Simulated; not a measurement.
# O6Sc6B2Zn2, a composed functional: a self-consistent calculation at fixed positions

Program: an electronic-structure code (development build), plane waves with its own PAW datasets. The cell is a known structure type with other elements put in, at an estimated volume. It was generated, and needn't be a real material.

## Input

Lengths are in Å, energies in eV and positions fractional. Keys for the starting density, mixing and convergence are left out.

```yaml
crystal:
  lattice:
    - [4.699063, 0.0, 0.0]
    - [-2.349532, 4.06951, 0.0]
    - [0.0, 0.0, 11.353166]
  atoms:
    - { symbol: O, position: [0.51558, 0.03116, 0.25] }
    - { symbol: O, position: [0.48442, 0.51558, 0.75] }
    - { symbol: O, position: [0.96884, 0.48442, 0.25] }
    - { symbol: O, position: [0.48442, 0.96884, 0.75] }
    - { symbol: O, position: [0.51558, 0.48442, 0.25] }
    - { symbol: O, position: [0.03116, 0.51558, 0.75] }
    - { symbol: Sc, position: [0.0, 0.0, 0.25] }
    - { symbol: Sc, position: [0.0, 0.0, 0.75] }
    - { symbol: Sc, position: [0.3333, 0.6667, 0.10001] }
    - { symbol: Sc, position: [0.6666, 0.3333, 0.60001] }
    - { symbol: Sc, position: [0.3333, 0.6667, 0.39999] }
    - { symbol: Sc, position: [0.6667, 0.3334, 0.89999] }
    - { symbol: B, position: [0.3333, 0.6667, 0.75] }
    - { symbol: B, position: [0.6666, 0.3333, 0.25] }
    - { symbol: Zn, position: [0.0, 0.0, 0.0] }
    - { symbol: Zn, position: [0.0, 0.0, 0.5] }
kpoints:
  mp_grid: { grid: [5, 5, 2], shift: [0.0, 0.0, 0.0] }
magnetization:
  spin_polarized: false
scf:
  occupations: { method: fermi_dirac }
  lower_state_search: "off"
hamiltonian:
  pseudopotentials: { kind: paw }
  xc: { exchange: rpbe, correlation: lda }
basis:
  ecutwfc: 420
```

## Result

- Free energy: -23483.4674 eV per cell, -1467.7167 eV per atom (its zero depends on the PAW datasets)
- Energy extrapolated to zero smearing: -23483.3341 eV per cell
- Valence electrons: 132
- k-points at the start of the run: 26
- Spin: not polarised

Electrons near each atom are the smooth valence density's integral over a sphere (radii in Å: O 0.95, Sc 1.40, B 1.15, Zn 1.40). The spheres may overlap, only waves up to 11 Å⁻¹ are summed, and the values aren't ionic charges.

| Atom | Electrons |
|---|---|
| O 1 | 6.14 |
| O 2 | 6.14 |
| O 3 | 6.14 |
| O 4 | 6.14 |
| O 5 | 6.14 |
| O 6 | 6.14 |
| Sc 7 | 9.64 |
| Sc 8 | 9.64 |
| Sc 9 | 9.53 |
| Sc 10 | 9.53 |
| Sc 11 | 9.53 |
| Sc 12 | 9.53 |
| B 13 | 7.62 |
| B 14 | 7.62 |
| Zn 15 | 11.46 |
| Zn 16 | 11.46 |

Long-wave Fourier components of the smooth valence density, as its integral over the cell times exp(-iG·r), in electrons:

| h k l | d, Å | Re | Im |
|---|---|---|---|
| 0 0 2 | 5.677 | -22.9 | 0.00 |
| 0 1 0 | 4.069 | 7.66 | 0.00 |
| 1 -1 0 | 4.069 | 7.65 | -0.01 |
| 1 0 0 | 4.069 | 7.66 | 0.00 |
| 0 1 1 | 3.831 | 8.43 | 0.00 |
| 0 1 -1 | 3.831 | -8.44 | 0.00 |
| 1 -1 1 | 3.831 | 8.43 | 0.00 |
| 1 -1 -1 | 3.831 | -8.43 | 0.00 |
| 1 0 1 | 3.831 | -8.43 | 0.00 |
| 1 0 -1 | 3.831 | 8.44 | 0.00 |
| 0 1 2 | 3.307 | 11.1 | 0.00 |
| 0 1 -2 | 3.307 | 11.1 | 0.00 |
| 1 -1 2 | 3.307 | 11.1 | 0.00 |
| 1 -1 -2 | 3.307 | 11.1 | 0.00 |

This state isn't known to be the ground state.
